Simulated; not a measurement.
# Mg2Ge2Te6, PBE with spin-orbit coupling: a self-consistent calculation at fixed positions

Program: an electronic-structure code (development build), plane waves with its own PAW datasets. The cell is a known structure type with other elements put in, at an estimated volume. It was generated, and needn't be a real material.

## Input

Lengths are in Å, energies in eV and positions fractional. Keys for the starting density, mixing and convergence are left out.

```yaml
crystal:
  lattice:
    - [7.117278, 0.0, 0.0]
    - [3.558639, -6.806415, 0.0]
    - [0.0, 0.0, -7.18108]
  atoms:
    - { symbol: Mg, position: [0.4267, 0.1466, 0.0] }
    - { symbol: Mg, position: [0.5733, 0.8534, 0.5] }
    - { symbol: Ge, position: [0.0686, 0.8628, 0.989] }
    - { symbol: Ge, position: [0.9314, 0.1372, 0.489] }
    - { symbol: Te, position: [0.2333, 0.01, 0.736] }
    - { symbol: Te, position: [0.7667, 0.99, 0.236] }
    - { symbol: Te, position: [0.7567, 0.01, 0.736] }
    - { symbol: Te, position: [0.2433, 0.99, 0.236] }
    - { symbol: Te, position: [0.233, 0.534, 0.975] }
    - { symbol: Te, position: [0.767, 0.466, 0.475] }
kpoints:
  mp_grid: { grid: [3, 3, 3], shift: [0.0, 0.5, 0.0] }
magnetization:
  noncollinear: true
  spin_orbit: true
scf:
  occupations: { method: fermi_dirac }
hamiltonian:
  pseudopotentials: { kind: paw_fr }
  xc: pbe
basis:
  ecutwfc: 420
```

## Result

- Free energy: -54331.5457 eV per cell, -5433.1546 eV per atom (its zero depends on the PAW datasets)
- Energy extrapolated to zero smearing: -54331.4546 eV per cell
- Valence electrons: 144
- k-points at the start of the run: 27 (the crystal's symmetry wasn't imposed)
- Spin: spinor wavefunctions, with every site's spin moment under 0.01 μB

Electrons near each atom are the smooth valence density's integral over a sphere (radii in Å: Mg 1.40, Ge 1.40, Te 1.40). The spheres may overlap, only waves up to 11 Å⁻¹ are summed, and the values aren't ionic charges.

| Atom | Electrons |
|---|---|
| Mg 1 | 9.07 |
| Mg 2 | 9.07 |
| Ge 3 | 13.35 |
| Ge 4 | 13.35 |
| Te 5 | 14.25 |
| Te 6 | 14.25 |
| Te 7 | 14.25 |
| Te 8 | 14.25 |
| Te 9 | 14.35 |
| Te 10 | 14.35 |

Long-wave Fourier components of the smooth valence density, as its integral over the cell times exp(-iG·r), in electrons:

| h k l | d, Å | Re | Im |
|---|---|---|---|
| 0 1 0 | 6.806 | 56.0 | 0.00 |
| 1 0 0 | 6.307 | 13.9 | 0.00 |
| 1 1 0 | 6.307 | 13.9 | 0.00 |
| 0 1 1 | 4.940 | 1.10 | 10.2 |
| 0 1 -1 | 4.940 | -1.10 | 10.2 |
| 1 0 1 | 4.739 | 4.50 | -41.9 |
| 1 0 -1 | 4.739 | -4.50 | -41.9 |
| 1 1 1 | 4.739 | -4.50 | 41.9 |
| 1 1 -1 | 4.739 | 4.50 | 41.9 |
| 1 2 0 | 3.826 | -0.94 | 0.00 |
| 1 -1 0 | 3.826 | -0.94 | 0.00 |
| 0 0 2 | 3.591 | 13.9 | 1.97 |
| 2 1 0 | 3.559 | 14.9 | 0.00 |
| 0 2 0 | 3.403 | 53.4 | 0.00 |

This state isn't known to be the ground state.
